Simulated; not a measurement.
# Pb3Ca, PBE with spin-orbit coupling: a self-consistent calculation at fixed positions

Program: an electronic-structure code (development build), plane waves with its own PAW datasets. The cell is a crystal's, with a point defect. It was generated, and needn't be a real material.

## Input

Lengths are in Å, energies in eV and positions fractional. Keys for the starting density, mixing and convergence are left out.

```yaml
crystal:
  lattice:
    - [4.761453, -0.002804, -0.012179]
    - [-0.002804, 4.73174, 0.001832]
    - [-0.012179, 0.001832, 4.709368]
  atoms:
    - { symbol: Pb, position: [0.040965, 0.5284, 0.531532] }
    - { symbol: Pb, position: [0.553984, 0.002022, 0.537969] }
    - { symbol: Ca, position: [0.532917, 0.520242, 0.026467] }
    - { symbol: Pb, position: [0.045203, 0.981595, 0.997583] }
kpoints:
  mp_grid: { grid: [4, 4, 4], shift: [0.0, 0.5, 0.5] }
magnetization:
  noncollinear: true
  spin_orbit: true
scf:
  occupations: { method: fermi_dirac }
hamiltonian:
  pseudopotentials: { kind: paw_fr }
  xc: pbe
basis:
  ecutwfc: 420
```

## Result

- Free energy: -37653.1218 eV per cell, -9413.2804 eV per atom (its zero depends on the PAW datasets)
- Energy extrapolated to zero smearing: -37653.0934 eV per cell
- Valence electrons: 52
- k-points at the start of the run: 32
- Spin: spinor wavefunctions, with every site's spin moment under 0.01 μB

Electrons near each atom are the smooth valence density's integral over a sphere (radii in Å: Pb 1.40, Ca 1.40). The spheres may overlap, only waves up to 11 Å⁻¹ are summed, and the values aren't ionic charges.

| Atom | Electrons |
|---|---|
| Pb 1 | 12.15 |
| Pb 2 | 12.14 |
| Ca 3 | 8.50 |
| Pb 4 | 12.15 |

Long-wave Fourier components of the smooth valence density, as its integral over the cell times exp(-iG·r), in electrons:

| h k l | d, Å | Re | Im |
|---|---|---|---|
| 1 0 0 | 4.761 | 3.07 | -0.60 |
| 0 1 0 | 4.732 | 3.23 | 3.93 |
| 0 0 1 | 4.709 | -2.66 | 3.49 |
| 1 -1 0 | 3.358 | -2.52 | -0.37 |
| 1 0 -1 | 3.357 | 1.92 | -2.56 |
| 1 1 0 | 3.354 | -1.47 | 3.01 |
| 1 0 1 | 3.340 | 1.91 | -0.92 |
| 0 1 1 | 3.339 | 2.18 | 1.85 |
| 0 1 -1 | 3.337 | 2.48 | -1.08 |
| 1 -1 -1 | 2.740 | 24.8 | -2.06 |
| 1 1 -1 | 2.736 | 25.0 | -4.45 |
| 1 -1 1 | 2.729 | 23.4 | -9.21 |
| 1 1 1 | 2.728 | 22.1 | -11.2 |
| 2 0 0 | 2.381 | 18.1 | -11.1 |

This state isn't known to be the ground state.
